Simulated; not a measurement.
# H3, a composed functional: a self-consistent calculation at fixed positions

Program: an electronic-structure code (development build), plane waves with its own PAW datasets. The cell is a crystal's, with a point defect. It was generated, and needn't be a real material.

## Input

Lengths are in Å, energies in eV and positions fractional. Keys for the starting density, mixing and convergence are left out.

```yaml
crystal:
  lattice:
    - [2.81144, 1.774415, 0.06066]
    - [-0.972076, 1.834914, 0.012988]
    - [0.957973, 1.850865, 3.392775]
  atoms:
    - { symbol: H, position: [0.057849, 0.298154, 0.292115] }
    - { symbol: H, position: [0.529458, 0.77224, 0.204052] }
    - { symbol: H, position: [0.939097, 0.805938, 0.718786] }
kpoints:
  mp_grid: { grid: [6, 9, 5], shift: [0.5, 0.5, 0.5] }
magnetization:
  spin_polarized: false
scf:
  occupations: { method: cold, width: 0.012 }
  lower_state_search: "off"
hamiltonian:
  pseudopotentials: { kind: paw }
  xc: { exchange: { pbe: 0.41, rpbe: 0.59 }, correlation: lyp }
basis:
  ecutwfc: 420
```

## Result

- Free energy: -42.9306 eV per cell, -14.3102 eV per atom (its zero depends on the PAW datasets)
- Energy extrapolated to zero smearing: -42.9306 eV per cell
- Valence electrons: 3
- k-points at the start of the run: 135
- Spin: not polarised

Electrons near each atom are the smooth valence density's integral over a sphere (radii in Å: H 0.66). The spheres may overlap, only waves up to 11 Å⁻¹ are summed, and the values aren't ionic charges.

| Atom | Electrons |
|---|---|
| H 1 | 0.46 |
| H 2 | 0.45 |
| H 3 | 0.46 |

Long-wave Fourier components of the smooth valence density, as its integral over the cell times exp(-iG·r), in electrons:

| h k l | d, Å | Re | Im |
|---|---|---|---|
| 0 0 1 | 3.354 | -0.11 | -0.58 |
| 1 0 1 | 3.012 | -0.79 | 0.62 |
| 1 0 0 | 2.931 | 0.52 | 0.15 |
| 0 1 1 | 1.984 | -0.31 | 0.31 |
| 0 1 0 | 1.973 | 0.12 | 0.31 |
| 1 0 2 | 1.884 | -0.06 | 0.18 |
| 1 0 -1 | 1.825 | -0.07 | -0.20 |
| 1 1 1 | 1.819 | -0.73 | 0.17 |
| 1 -1 0 | 1.699 | 0.24 | 0.28 |
| 0 0 2 | 1.677 | -0.55 | -0.09 |
| 2 0 1 | 1.657 | -0.42 | -0.18 |
| 1 1 2 | 1.618 | 0.23 | 0.06 |
| 1 1 0 | 1.580 | -0.17 | -0.14 |
| 0 1 2 | 1.527 | 0.24 | -0.21 |

This state isn't known to be the ground state.
